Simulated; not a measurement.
# H2O2FeC2, r2SCAN: a self-consistent calculation at fixed positions

Program: an electronic-structure code (development build), plane waves with its own PAW datasets. The cell is a known structure type with other elements put in, at an estimated volume. It was generated, and needn't be a real material.

## Input

Lengths are in Å, energies in eV and positions fractional. Keys for the starting density, mixing and convergence are left out.

```yaml
crystal:
  lattice:
    - [1.31886333, 2.28433636, 0.0]
    - [-1.31886333, 2.28433636, 0.0]
    - [0.0, 0.0, 27.99188061]
  atoms:
    - { symbol: H, position: [0.66667, 0.66666, 0.38513] }
    - { symbol: O, position: [0.66667, 0.66666, 0.41812] }
    - { symbol: Fe, position: [0.0, 0.0, 0.45845] }
    - { symbol: O, position: [0.33333, 0.33334, 0.49822] }
    - { symbol: H, position: [0.33333, 0.33334, 0.53131] }
    - { symbol: C, position: [0.0, 0.0, 0.61768] }
    - { symbol: C, position: [0.33333, 0.33334, 0.61769] }
kpoints:
  mp_grid: { grid: [8, 8, 1], shift: [0.0, 0.0, 0.5] }
magnetization:
  spin_polarized: false
scf:
  occupations: { method: fermi_dirac }
  lower_state_search: "off"
hamiltonian:
  pseudopotentials: { kind: paw }
  xc: r2scan
basis:
  ecutwfc: 500
```

## Result

- Free energy: -6155.9639 eV per cell, -879.4234 eV per atom (its zero depends on the PAW datasets)
- Energy extrapolated to zero smearing: -6155.9292 eV per cell
- Valence electrons: 38
- k-points at the start of the run: 10
- Spin: not polarised

Electrons near each atom are the smooth valence density's integral over a sphere (radii in Å: H 0.66, O 0.95, Fe 1.40, C 1.06). The spheres may overlap, only waves up to 11 Å⁻¹ are summed, and the values aren't ionic charges.

| Atom | Electrons |
|---|---|
| H 1 | 1.17 |
| O 2 | 6.07 |
| Fe 3 | 17.49 |
| O 4 | 6.08 |
| H 5 | 1.16 |
| C 6 | 4.31 |
| C 7 | 4.31 |

Long-wave Fourier components of the smooth valence density, as its integral over the cell times exp(-iG·r), in electrons:

| h k l | d, Å | Re | Im |
|---|---|---|---|
| 0 0 1 | 27.992 | -34.2 | -2.21 |
| 0 0 2 | 13.996 | 24.3 | 5.86 |
| 0 0 3 | 9.331 | -12.6 | -11.1 |
| 0 0 4 | 6.998 | 3.25 | 16.5 |
| 0 0 5 | 5.598 | 1.39 | -19.7 |
| 0 0 6 | 4.665 | -1.70 | 19.0 |
| 0 0 7 | 3.999 | -0.07 | -14.6 |
| 0 0 8 | 3.499 | 1.40 | 8.06 |
| 0 0 9 | 3.110 | -0.89 | -2.03 |
| 0 0 10 | 2.799 | -1.28 | -1.65 |
| 0 0 11 | 2.545 | 3.88 | 2.51 |
| 0 0 12 | 2.333 | -5.58 | -1.48 |
| 1 1 0 | 2.284 | 6.36 | 1.39 |
| 0 1 0 | 2.284 | 6.36 | -1.39 |

This state isn't known to be the ground state.
